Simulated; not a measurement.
# Ru2O4, PBE +U: a self-consistent calculation at fixed positions

Program: an electronic-structure code (development build), plane waves with its own PAW datasets. The cell matches entry 1538150 of the Crystallography Open Database, at 1.016 times its volume per atom.

## Input

Lengths are in Å, energies in eV and positions fractional. Keys for the starting density, mixing and convergence are left out.

```yaml
crystal:
  lattice:
    - [4.54378635, 0.0, 0.0]
    - [0.0, 4.54378635, 0.0]
    - [0.0, 0.0, 3.13239784]
  atoms:
    - { symbol: Ru, position: [0.0, 0.0, 0.0], spin: -0.08 }
    - { symbol: Ru, position: [0.5, 0.5, 0.5], spin: 0.08 }
    - { symbol: O, position: [0.31, 0.31, 0.0] }
    - { symbol: O, position: [0.19, 0.81, 0.5] }
    - { symbol: O, position: [0.69, 0.69, 0.0] }
    - { symbol: O, position: [0.81, 0.19, 0.5] }
kpoints:
  mp_grid: { grid: [4, 4, 6], shift: [0.5, 0.5, 0.5] }
magnetization:
  spin_polarized: true
scf:
  occupations: { method: fermi_dirac }
hamiltonian:
  pseudopotentials: { kind: paw }
  xc: pbe
  hubbard:
    projectors: all-electron-ortho-atomic
    sites: [{ species: Ru, l: d, u_eff: 1.77 }]
basis:
  ecutwfc: 420
```

## Result

- Free energy: -14020.0725 eV per cell, -2336.6787 eV per atom (its zero depends on the PAW datasets)
- Valence electrons: 56
- Spin: collinear
- Total spin moment of the cell: about 0.0 μB

Electrons near each atom are the smooth valence density's integral over a sphere (radii in Å: Ru 1.40, O 0.95). The spheres may overlap, only waves up to 11 Å⁻¹ are summed, and the values aren't ionic charges. The spin moments are the program's own, from other spheres that don't overlap.

| Atom | Electrons | Spin moment, μB |
|---|---|---|
| Ru 1 | 15.69 | -0.70 |
| Ru 2 | 15.69 | 0.70 |
| O 3 | 5.71 | 0.02 |
| O 4 | 5.71 | -0.02 |
| O 5 | 5.71 | 0.02 |
| O 6 | 5.71 | -0.02 |

Long-wave Fourier components of the smooth valence density, as its integral over the cell times exp(-iG·r), in electrons:

| h k l | d, Å | Re | Im |
|---|---|---|---|
| 1 1 0 | 3.213 | 22.5 | 0.00 |
| 1 -1 0 | 3.213 | 22.5 | 0.00 |
| 0 1 1 | 2.579 | 10.5 | 0.00 |
| 0 1 -1 | 2.579 | 10.5 | 0.00 |
| 1 0 1 | 2.579 | 10.5 | 0.00 |
| 1 0 -1 | 2.579 | 10.5 | 0.00 |
| 0 2 0 | 2.272 | 3.87 | 0.00 |
| 2 0 0 | 2.272 | 3.87 | 0.00 |
| 1 1 1 | 2.243 | -11.8 | 0.00 |
| 1 1 -1 | 2.243 | -11.8 | 0.00 |
| 1 -1 1 | 2.243 | 11.8 | 0.00 |
| 1 -1 -1 | 2.243 | 11.8 | 0.00 |
| 1 2 0 | 2.032 | 7.92 | 0.00 |
| 1 -2 0 | 2.032 | -7.92 | 0.00 |

This state isn't known to be the ground state.
